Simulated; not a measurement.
# NaYbSe2, PBE: a self-consistent calculation at fixed positions

Program: an electronic-structure code (development build), plane waves with its own PAW datasets. The cell is disordered. It was generated, and needn't be a real material.

## Input

Lengths are in Å, energies in eV and positions fractional. Keys for the starting density, mixing and convergence are left out.

```yaml
crystal:
  lattice:
    - [4.554983, -0.708632, 0.53139]
    - [-0.293868, 4.687924, 0.409271]
    - [-0.837149, -0.905224, 4.826429]
  atoms:
    - { symbol: Na, position: [0.636148, 0.893115, 0.116971] }
    - { symbol: Yb, position: [0.602656, 0.424916, 0.551702] }
    - { symbol: Se, position: [0.191229, 0.782491, 0.697294] }
    - { symbol: Se, position: [0.068648, 0.254743, 0.847246] }
kpoints:
  mp_grid: { grid: [4, 4, 4], shift: [0.0, 0.5, 0.5] }
magnetization:
  spin_polarized: false
scf:
  occupations: { method: fermi_dirac }
  lower_state_search: "off"
hamiltonian:
  pseudopotentials: { kind: paw }
  xc: pbe
basis:
  ecutwfc: 420
```

## Result

- Free energy: -26221.5013 eV per cell, -6555.3753 eV per atom (its zero depends on the PAW datasets)
- Energy extrapolated to zero smearing: -26221.4508 eV per cell
- Valence electrons: 65
- k-points at the start of the run: 32
- Spin: not polarised

Electrons near each atom are the smooth valence density's integral over a sphere (radii in Å: Na 1.40, Yb 1.40, Se 1.40). The spheres may overlap, only waves up to 11 Å⁻¹ are summed, and the values aren't ionic charges.

| Atom | Electrons |
|---|---|
| Na 1 | 8.32 |
| Yb 2 | 22.05 |
| Se 3 | 15.12 |
| Se 4 | 15.10 |

Long-wave Fourier components of the smooth valence density, as its integral over the cell times exp(-iG·r), in electrons:

| h k l | d, Å | Re | Im |
|---|---|---|---|
| 0 0 1 | 4.958 | -10.1 | 25.5 |
| 0 1 0 | 4.596 | -9.42 | -4.53 |
| 1 0 0 | 4.539 | -3.84 | -0.40 |
| 1 -1 0 | 3.625 | 2.12 | -4.54 |
| 0 1 -1 | 3.540 | 13.9 | 7.07 |
| 1 0 -1 | 3.425 | 0.22 | -16.7 |
| 1 0 1 | 3.276 | 28.5 | 5.70 |
| 0 1 1 | 3.224 | 21.6 | -6.26 |
| 1 -1 1 | 2.981 | 4.86 | 23.8 |
| 1 1 0 | 2.941 | 15.4 | -9.44 |
| 1 -1 -1 | 2.875 | -8.01 | 28.6 |
| 1 1 -1 | 2.634 | -31.8 | -16.8 |
| 0 0 2 | 2.479 | 1.63 | -11.9 |
| 1 1 1 | 2.436 | -16.2 | 11.6 |

This state isn't known to be the ground state.
